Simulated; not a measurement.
# O4Ag4Rb4, RPBE: a self-consistent calculation at fixed positions

Program: an electronic-structure code (development build), plane waves with its own PAW datasets. The cell is a known structure type with other elements put in, at an estimated volume. It was generated, and needn't be a real material.

## Input

Lengths are in Å, energies in eV and positions fractional. Keys for the starting density, mixing and convergence are left out.

```yaml
crystal:
  lattice:
    - [0.0, 0.0, 5.642402]
    - [5.12532, -5.12532, 2.821201]
    - [5.12532, 5.12532, -2.821201]
  atoms:
    - { symbol: O, position: [0.2469, 0.2065, 0.2065] }
    - { symbol: O, position: [0.5466, 0.2065, 0.7935] }
    - { symbol: O, position: [0.2469, 0.7935, 0.7935] }
    - { symbol: O, position: [0.9596, 0.7935, 0.2065] }
    - { symbol: Ag, position: [0.398, 0.204, 0.5] }
    - { symbol: Ag, position: [0.398, 0.5, 0.796] }
    - { symbol: Ag, position: [0.102, 0.796, 0.5] }
    - { symbol: Ag, position: [0.102, 0.5, 0.204] }
    - { symbol: Rb, position: [0.7413, 0.1771, 0.1771] }
    - { symbol: Rb, position: [0.0816, 0.1771, 0.8229] }
    - { symbol: Rb, position: [0.7413, 0.8229, 0.8229] }
    - { symbol: Rb, position: [0.4358, 0.8229, 0.1771] }
kpoints:
  mp_grid: { grid: [4, 3, 3], shift: [0.5, 0.0, 0.0] }
magnetization:
  spin_polarized: false
scf:
  occupations: { method: fermi_dirac }
  lower_state_search: "off"
hamiltonian:
  pseudopotentials: { kind: paw }
  xc: rpbe
basis:
  ecutwfc: 420
```

## Result

- Free energy: -45766.5647 eV per cell, -3813.8804 eV per atom (its zero depends on the PAW datasets)
- Energy extrapolated to zero smearing: -45766.5646 eV per cell
- Valence electrons: 136
- k-points at the start of the run: 12
- Spin: not polarised

Electrons near each atom are the smooth valence density's integral over a sphere (radii in Å: O 0.95, Ag 1.40, Rb 1.40). The spheres may overlap, only waves up to 11 Å⁻¹ are summed, and the values aren't ionic charges.

| Atom | Electrons |
|---|---|
| O 1 | 5.57 |
| O 2 | 5.57 |
| O 3 | 5.57 |
| O 4 | 5.57 |
| Ag 5 | 18.08 |
| Ag 6 | 18.08 |
| Ag 7 | 18.08 |
| Ag 8 | 18.08 |
| Rb 9 | 7.51 |
| Rb 10 | 7.51 |
| Rb 11 | 7.51 |
| Rb 12 | 7.51 |

Long-wave Fourier components of the smooth valence density, as the integral over the cell of the density times exp(-iG·r), in electrons:

| h k l | d, Å | Re | Im |
|---|---|---|---|
| 0 0 1 | 7.248 | -5.21 | 0.00 |
| 0 1 0 | 7.248 | -5.21 | 0.00 |
| 0 1 1 | 5.125 | -11.8 | 0.00 |
| 0 1 -1 | 5.125 | -11.8 | 0.00 |
| 1 0 0 | 4.943 | -0.73 | -39.6 |
| 1 0 -1 | 4.943 | -0.73 | 39.6 |
| 1 1 0 | 4.943 | -0.73 | 39.6 |
| 1 1 -1 | 4.943 | -0.73 | -39.6 |
| 0 0 2 | 3.624 | -25.2 | 0.00 |
| 0 2 0 | 3.624 | -25.2 | 0.00 |
| 1 0 1 | 3.558 | -0.01 | -10.1 |
| 1 0 -2 | 3.558 | -0.01 | 10.1 |
| 1 1 1 | 3.558 | -0.01 | 10.1 |
| 1 1 -2 | 3.558 | -0.01 | -10.1 |

This state isn't known to be the ground state.
